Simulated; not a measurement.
# BYbRh3, PBEsol with spin-orbit coupling: a self-consistent calculation at fixed positions

Program: an electronic-structure code (development build), plane waves with its own PAW datasets. The cell is strained, with displaced atoms. It was generated, and needn't be a real material.

## Input

Lengths are in Å, energies in eV and positions fractional. Keys for the starting density, mixing and convergence are left out.

```yaml
crystal:
  lattice:
    - [4.162661, -0.001583, -0.033145]
    - [-0.001583, 4.166783, 0.007276]
    - [-0.033145, 0.007276, 4.083721]
  atoms:
    - { symbol: B, position: [0.44124, 0.545386, 0.459598] }
    - { symbol: Yb, position: [0.010886, 0.973878, 0.993529] }
    - { symbol: Rh, position: [0.013642, 0.4405, 0.534557] }
    - { symbol: Rh, position: [0.468618, 0.989826, 0.498277] }
    - { symbol: Rh, position: [0.5535, 0.512257, 0.995908] }
kpoints:
  mp_grid: { grid: [4, 4, 5], shift: [0.0, 0.0, 0.5] }
magnetization:
  noncollinear: true
  spin_orbit: true
scf:
  occupations: { method: fermi_dirac }
hamiltonian:
  pseudopotentials: { kind: paw_fr }
  xc: pbesol
basis:
  ecutwfc: 420
```

## Result

- Free energy: -32868.5161 eV per cell, -6573.7032 eV per atom (its zero depends on the PAW datasets)
- Energy extrapolated to zero smearing: -32868.3641 eV per cell
- Valence electrons: 78
- k-points at the start of the run: 42
- Spin: spinor wavefunctions, with every site's spin moment under 0.01 μB

Electrons near each atom are the smooth valence density's integral over a sphere (radii in Å: B 1.15, Yb 1.40, Rh 1.40). The spheres may overlap, only waves up to 11 Å⁻¹ are summed, and the values aren't ionic charges.

| Atom | Electrons |
|---|---|
| B 1 | 3.83 |
| Yb 2 | 22.24 |
| Rh 3 | 16.62 |
| Rh 4 | 16.62 |
| Rh 5 | 16.54 |

Long-wave Fourier components of the smooth valence density, as the integral over the cell of the density times exp(-iG·r), in electrons:

| h k l | d, Å | Re | Im |
|---|---|---|---|
| 0 1 0 | 4.167 | 4.79 | 0.77 |
| 1 0 0 | 4.162 | 5.07 | -1.43 |
| 0 0 1 | 4.083 | 4.41 | 3.29 |
| 1 -1 0 | 2.946 | 7.07 | -2.24 |
| 1 1 0 | 2.944 | 6.76 | -8.29 |
| 1 0 -1 | 2.939 | 7.42 | 2.71 |
| 0 1 1 | 2.921 | 6.52 | 4.61 |
| 0 1 -1 | 2.911 | 4.90 | 7.55 |
| 1 0 1 | 2.892 | 7.38 | 8.82 |
| 1 -1 -1 | 2.405 | 37.7 | -7.60 |
| 1 1 -1 | 2.398 | 36.5 | 3.56 |
| 1 1 1 | 2.378 | 37.3 | 1.24 |
| 1 -1 1 | 2.373 | 36.1 | -9.42 |
| 0 2 0 | 2.083 | 31.3 | 8.24 |

This state isn't known to be the ground state.
